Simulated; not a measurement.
# CaH2, PBE: a self-consistent calculation at fixed positions

Program: an electronic-structure code (development build), plane waves with its own PAW datasets. The cell is a known structure type with other elements put in, then strained and with its atoms displaced. It was generated, and needn't be a real material.

## Input

Lengths are in Å, energies in eV and positions fractional. Keys for the starting density, mixing and convergence are left out.

```yaml
crystal:
  lattice:
    - [-1.989532, 1.988613, 2.441709]
    - [1.989726, -1.988317, 2.441626]
    - [1.990354, 1.989138, -2.441467]
  atoms:
    - { symbol: Ca, position: [0.015192, 0.033787, 0.031071] }
    - { symbol: H, position: [0.742589, 0.222973, 0.52315] }
    - { symbol: H, position: [0.219113, 0.717721, 0.460839] }
kpoints:
  mp_grid: { grid: [6, 6, 6], shift: [0.5, 0.5, 0.5] }
magnetization:
  spin_polarized: false
scf:
  occupations: { method: fermi_dirac }
  lower_state_search: "off"
hamiltonian:
  pseudopotentials: { kind: paw }
  xc: pbe
basis:
  ecutwfc: 420
```

## Result

- Free energy: -1850.0010 eV per cell, -616.6670 eV per atom (its zero depends on the PAW datasets)
- Energy extrapolated to zero smearing: -1850.0005 eV per cell
- Valence electrons: 12
- k-points at the start of the run: 108
- Spin: not polarised

Electrons near each atom are the smooth valence density's integral over a sphere (radii in Å: Ca 1.40, H 0.66). The spheres may overlap, only waves up to 11 Å⁻¹ are summed, and the values aren't ionic charges.

| Atom | Electrons |
|---|---|
| Ca 1 | 8.48 |
| H 2 | 0.67 |
| H 3 | 0.67 |

Long-wave Fourier components of the smooth valence density, as the integral over the cell of the density times exp(-iG·r), in electrons:

| h k l | d, Å | Re | Im |
|---|---|---|---|
| 0 1 0 | 3.085 | 5.63 | -1.20 |
| 1 0 -1 | 3.085 | 5.97 | 0.59 |
| 1 0 0 | 3.084 | 5.91 | -0.53 |
| 0 1 -1 | 3.084 | 5.49 | -0.13 |
| 0 0 1 | 2.814 | 3.66 | -1.12 |
| 1 -1 0 | 2.813 | 3.70 | 0.73 |
| 1 1 -1 | 2.442 | 3.31 | -0.87 |
| 1 -1 -1 | 1.990 | 4.38 | 0.98 |
| 1 -1 1 | 1.989 | 4.52 | -0.30 |
| 1 1 0 | 1.844 | 3.83 | -0.70 |
| 1 1 -2 | 1.844 | 3.95 | 0.42 |
| 2 0 -1 | 1.844 | 4.00 | 0.17 |
| 0 2 -1 | 1.844 | 3.87 | -0.45 |
| 0 1 1 | 1.673 | 2.54 | -0.99 |

This state isn't known to be the ground state.
